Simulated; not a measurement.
# O7SrAl2B2, r2SCAN: a self-consistent calculation at fixed positions

Program: an electronic-structure code (development build), plane waves with its own PAW datasets. The cell is strained, with displaced atoms. It was generated, and needn't be a real material.

## Input

Lengths are in Å, energies in eV and positions fractional. Keys for the starting density, mixing and convergence are left out.

```yaml
crystal:
  lattice:
    - [2.396343, 4.068866, -0.040079]
    - [-2.383564, 4.061488, 0.076677]
    - [-0.194221, -2.675736, 7.856919]
  atoms:
    - { symbol: O, position: [0.517429, 0.488082, 0.498243] }
    - { symbol: O, position: [0.327121, 0.955747, 0.791141] }
    - { symbol: O, position: [0.508187, 0.320456, 0.794497] }
    - { symbol: O, position: [0.951899, 0.511411, 0.799602] }
    - { symbol: O, position: [0.486232, 0.053101, 0.202314] }
    - { symbol: O, position: [0.0378, 0.685598, 0.209228] }
    - { symbol: O, position: [0.680294, 0.493654, 0.202606] }
    - { symbol: Sr, position: [0.002658, 0.985678, 0.999689] }
    - { symbol: Al, position: [0.568913, 0.569841, 0.712958] }
    - { symbol: Al, position: [0.427343, 0.429823, 0.290515] }
    - { symbol: B, position: [0.737883, 0.721331, 0.198612] }
    - { symbol: B, position: [0.275297, 0.261275, 0.795967] }
kpoints:
  mp_grid: { grid: [5, 5, 3], shift: [0.0, 0.0, 0.0] }
magnetization:
  spin_polarized: false
scf:
  occupations: { method: fermi_dirac }
  lower_state_search: "off"
hamiltonian:
  pseudopotentials: { kind: paw }
  xc: r2scan
basis:
  ecutwfc: 500
```

## Result

- Free energy: -8945.8738 eV per cell, -745.4895 eV per atom (its zero depends on the PAW datasets)
- Energy extrapolated to zero smearing: -8945.8738 eV per cell
- Valence electrons: 64
- k-points at the start of the run: 38
- Spin: not polarised

Electrons near each atom are the smooth valence density's integral over a sphere (radii in Å: O 0.95, Sr 1.40, Al 1.40, B 1.15). The spheres may overlap, only waves up to 11 Å⁻¹ are summed, and the values aren't ionic charges.

| Atom | Electrons |
|---|---|
| O 1 | 5.92 |
| O 2 | 6.07 |
| O 3 | 6.15 |
| O 4 | 6.03 |
| O 5 | 6.01 |
| O 6 | 6.10 |
| O 7 | 6.14 |
| Sr 8 | 8.08 |
| Al 9 | 5.62 |
| Al 10 | 5.58 |
| B 11 | 6.06 |
| B 12 | 5.96 |

Long-wave Fourier components of the smooth valence density, as its integral over the cell times exp(-iG·r), in electrons:

| h k l | d, Å | Re | Im |
|---|---|---|---|
| 0 0 1 | 7.862 | 12.8 | -0.03 |
| 0 1 0 | 4.083 | -6.22 | 0.10 |
| 1 0 0 | 4.037 | -6.38 | 0.74 |
| 1 1 -1 | 4.000 | -6.88 | 0.66 |
| 1 0 -1 | 3.939 | 2.48 | 0.18 |
| 0 0 2 | 3.931 | -19.3 | 0.06 |
| 1 1 0 | 3.854 | 2.22 | 0.31 |
| 0 1 -1 | 3.828 | 2.27 | 0.60 |
| 0 1 1 | 3.449 | 16.5 | 0.94 |
| 1 1 -2 | 3.333 | 16.6 | 0.07 |
| 1 0 1 | 3.322 | 16.1 | -0.75 |
| 1 0 -2 | 3.164 | 0.70 | 0.12 |
| 1 1 1 | 3.093 | 0.54 | 0.28 |
| 0 1 -2 | 3.031 | 0.35 | 0.53 |

This state isn't known to be the ground state.
